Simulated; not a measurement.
# Sb3AgHf2, r2SCAN: a self-consistent calculation at fixed positions

Program: an electronic-structure code (development build), plane waves with its own PAW datasets. The cell is a known structure type with other elements put in, then strained and with its atoms displaced. It was generated, and needn't be a real material.

## Input

Lengths are in Å, energies in eV and positions fractional. Keys for the starting density, mixing and convergence are left out.

```yaml
crystal:
  lattice:
    - [3.973465, 0.105111, 0.023038]
    - [0.105111, 3.908034, -0.024203]
    - [0.05049, -0.053044, 8.803989]
  atoms:
    - { symbol: Sb, position: [0.462008, 0.487814, 0.999483] }
    - { symbol: Ag, position: [0.001679, 0.951304, 0.981814] }
    - { symbol: Hf, position: [0.969716, 0.530695, 0.72162] }
    - { symbol: Hf, position: [0.548761, 0.997046, 0.258696] }
    - { symbol: Sb, position: [0.043724, 0.433741, 0.436081] }
    - { symbol: Sb, position: [0.506083, 0.923288, 0.656427] }
kpoints:
  mp_grid: { grid: [5, 5, 2], shift: [0.0, 0.5, 0.5] }
magnetization:
  spin_polarized: false
scf:
  occupations: { method: fermi_dirac, width: 0.0163 }
  lower_state_search: "off"
hamiltonian:
  pseudopotentials: { kind: paw }
  xc: r2scan
basis:
  ecutwfc: 500
```

## Result

- Free energy: -58566.5453 eV per cell, -9761.0909 eV per atom (its zero depends on the PAW datasets)
- Energy extrapolated to zero smearing: -58566.5429 eV per cell
- Valence electrons: 116
- k-points at the start of the run: 25
- Spin: not polarised

Electrons near each atom are the smooth valence density's integral over a sphere (radii in Å: Sb 1.40, Ag 1.40, Hf 1.40). The spheres may overlap, only waves up to 11 Å⁻¹ are summed, and the values aren't ionic charges.

| Atom | Electrons |
|---|---|
| Sb 1 | 13.31 |
| Ag 2 | 18.31 |
| Hf 3 | 24.33 |
| Hf 4 | 23.70 |
| Sb 5 | 13.30 |
| Sb 6 | 13.46 |

Long-wave Fourier components of the smooth valence density, as its integral over the cell times exp(-iG·r), in electrons:

| h k l | d, Å | Re | Im |
|---|---|---|---|
| 0 0 1 | 8.803 | 5.56 | 7.92 |
| 0 0 2 | 4.402 | -10.6 | -3.87 |
| 1 0 0 | 3.969 | 4.66 | 4.67 |
| 0 1 0 | 3.904 | 3.22 | 8.51 |
| 1 0 1 | 3.635 | -0.91 | 25.2 |
| 1 0 -1 | 3.602 | -2.43 | -27.5 |
| 0 1 -1 | 3.585 | 18.6 | 29.1 |
| 0 1 1 | 3.552 | -0.18 | -21.0 |
| 1 0 2 | 2.965 | 16.0 | -2.90 |
| 0 1 -2 | 2.939 | -13.5 | -1.97 |
| 0 0 3 | 2.934 | 37.5 | -0.14 |
| 1 0 -2 | 2.930 | 10.6 | -21.3 |
| 0 1 2 | 2.902 | -0.20 | -6.87 |
| 1 1 0 | 2.861 | -29.3 | 6.17 |

This state isn't known to be the ground state.
